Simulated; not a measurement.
# F6KRb2Bi, a composed functional: a self-consistent calculation at fixed positions

Program: an electronic-structure code (development build), plane waves with its own PAW datasets. The cell is strained, with displaced atoms. It was generated, and needn't be a real material.

## Input

Lengths are in Å, energies in eV and positions fractional. Keys for the starting density, mixing and convergence are left out.

```yaml
crystal:
  lattice:
    - [0.008228, 4.621992, 4.525418]
    - [4.705372, -0.123816, 4.657461]
    - [4.633546, 4.68221, -0.05199]
  atoms:
    - { symbol: F, position: [0.761607, 0.256048, 0.200786] }
    - { symbol: F, position: [0.248842, 0.738717, 0.285227] }
    - { symbol: F, position: [0.200279, 0.80532, 0.764513] }
    - { symbol: F, position: [0.766346, 0.219649, 0.761597] }
    - { symbol: F, position: [0.259351, 0.28232, 0.741169] }
    - { symbol: F, position: [0.780298, 0.733977, 0.277617] }
    - { symbol: K, position: [0.501248, 0.498859, 0.497343] }
    - { symbol: Rb, position: [0.29202, 0.20807, 0.253666] }
    - { symbol: Rb, position: [0.750253, 0.718704, 0.765435] }
    - { symbol: Bi, position: [0.994118, 0.969262, 0.025053] }
kpoints:
  mp_grid: { grid: [2, 2, 2], shift: [0, 0, 0] }
magnetization:
  spin_polarized: false
scf:
  occupations: { method: fermi_dirac, width: 0.0909 }
hamiltonian:
  pseudopotentials: { kind: paw }
  xc: { exchange: pbe, correlation: pbe, exx: { coeff: 0.327 } }
basis:
  ecutwfc: 420
```

## Result

The hybrid ran on the mesh above. Its free energy and density were then corrected to a 4×3×4 mesh, by adding the change that a PBE run showed between the two meshes.

- Free energy: -25334.5174 eV per cell, -2533.4517 eV per atom (its zero depends on the PAW datasets)
- Valence electrons: 84
- k-points at the start of the run: 8
- Spin: not polarised

Electrons near each atom are the smooth valence density's integral over a sphere (radii in Å: F 0.96, K 1.40, Rb 1.40, Bi 1.40). The spheres may overlap, only waves up to 11 Å⁻¹ are summed, and the values aren't ionic charges.

| Atom | Electrons |
|---|---|
| F 1 | 6.75 |
| F 2 | 6.74 |
| F 3 | 6.80 |
| F 4 | 6.72 |
| F 5 | 6.74 |
| F 6 | 6.77 |
| K 7 | 8.13 |
| Rb 8 | 7.43 |
| Rb 9 | 7.43 |
| Bi 10 | 12.74 |

Long-wave Fourier components of the smooth valence density, as its integral over the cell times exp(-iG·r), in electrons:

| h k l | d, Å | Re | Im |
|---|---|---|---|
| 0 1 0 | 5.513 | 5.36 | 1.91 |
| 0 0 1 | 5.401 | 4.78 | -1.38 |
| 1 1 1 | 5.322 | 6.50 | 0.57 |
| 1 0 0 | 5.308 | 6.69 | 0.78 |
| 1 0 1 | 4.711 | 18.0 | 4.29 |
| 0 1 1 | 4.665 | 19.3 | -2.24 |
| 1 1 0 | 4.614 | 18.3 | 3.60 |
| 0 1 -1 | 3.363 | 11.4 | -1.20 |
| 1 -1 0 | 3.336 | 12.3 | -6.93 |
| 1 2 1 | 3.308 | 12.3 | 10.6 |
| 1 1 2 | 3.293 | 12.3 | -3.36 |
| 1 0 -1 | 3.253 | 12.0 | 2.61 |
| 2 1 1 | 3.234 | 11.8 | 7.18 |
| 1 -1 1 | 2.879 | -1.19 | -0.62 |

This state isn't known to be the ground state.
